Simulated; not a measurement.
# Ce4Cd2P4, PBE: a self-consistent calculation at fixed positions

Program: an electronic-structure code (development build), plane waves with its own PAW datasets. The cell is a known structure type with other elements put in, then strained and with its atoms displaced. It was generated, and needn't be a real material.

## Input

Lengths are in Å, energies in eV and positions fractional. Keys for the starting density, mixing and convergence are left out.

```yaml
crystal:
  lattice:
    - [4.338804, -0.006992, -0.014263]
    - [2.182798, -8.418102, -0.008632]
    - [0.023951, -0.001315, -7.489353]
  atoms:
    - { symbol: Ce, position: [0.215125, 0.43183, 0.421454] }
    - { symbol: Ce, position: [0.699391, 0.581503, 0.946172] }
    - { symbol: Ce, position: [0.42485, 0.071478, 0.747721] }
    - { symbol: Ce, position: [0.561114, 0.921861, 0.270127] }
    - { symbol: Cd, position: [0.10812, 0.834287, 0.562223] }
    - { symbol: Cd, position: [0.910172, 0.187761, 0.104052] }
    - { symbol: P, position: [0.046665, 0.92047, 0.978019] }
    - { symbol: P, position: [5.3e-05, 0.125294, 0.486259] }
    - { symbol: P, position: [0.267007, 0.405633, 0.99512] }
    - { symbol: P, position: [0.672925, 0.634205, 0.532179] }
kpoints:
  mp_grid: { grid: [4, 2, 3], shift: [0.0, 0.0, 0.5] }
magnetization:
  spin_polarized: false
scf:
  occupations: { method: cold, width: 0.2393 }
  lower_state_search: "off"
hamiltonian:
  pseudopotentials: { kind: paw }
  xc: pbe
basis:
  ecutwfc: 420
```

## Result

- Free energy: -45839.4147 eV per cell, -4583.9415 eV per atom (its zero depends on the PAW datasets)
- Energy extrapolated to zero smearing: -45839.2624 eV per cell
- Valence electrons: 108
- k-points at the start of the run: 14
- Spin: not polarised

Electrons near each atom are the smooth valence density's integral over a sphere (radii in Å: Ce 1.40, Cd 1.40, P 1.39). The spheres may overlap, only waves up to 11 Å⁻¹ are summed, and the values aren't ionic charges.

| Atom | Electrons |
|---|---|
| Ce 1 | 9.30 |
| Ce 2 | 9.37 |
| Ce 3 | 9.37 |
| Ce 4 | 9.33 |
| Cd 5 | 18.88 |
| Cd 6 | 18.80 |
| P 7 | 4.47 |
| P 8 | 4.54 |
| P 9 | 4.53 |
| P 10 | 4.47 |

Long-wave Fourier components of the smooth valence density, as its integral over the cell times exp(-iG·r), in electrons:

| h k l | d, Å | Re | Im |
|---|---|---|---|
| 0 1 0 | 8.415 | 17.1 | -0.17 |
| 0 0 1 | 7.489 | -3.15 | -4.37 |
| 0 1 1 | 5.595 | -16.1 | -20.2 |
| 0 1 -1 | 5.593 | 7.57 | -21.0 |
| 0 2 0 | 4.207 | 0.08 | 1.65 |
| 1 1 0 | 4.205 | 11.1 | -7.56 |
| 1 0 0 | 4.198 | 17.0 | -3.51 |
| 0 0 2 | 3.745 | 21.2 | -14.6 |
| 1 1 1 | 3.676 | -3.15 | -15.4 |
| 1 0 1 | 3.672 | 6.45 | 15.5 |
| 0 2 1 | 3.669 | 2.29 | -16.8 |
| 0 2 -1 | 3.668 | -2.11 | -23.9 |
| 1 1 -1 | 3.656 | 3.42 | -13.6 |
| 1 0 -1 | 3.652 | -10.7 | 24.4 |

This state isn't known to be the ground state.
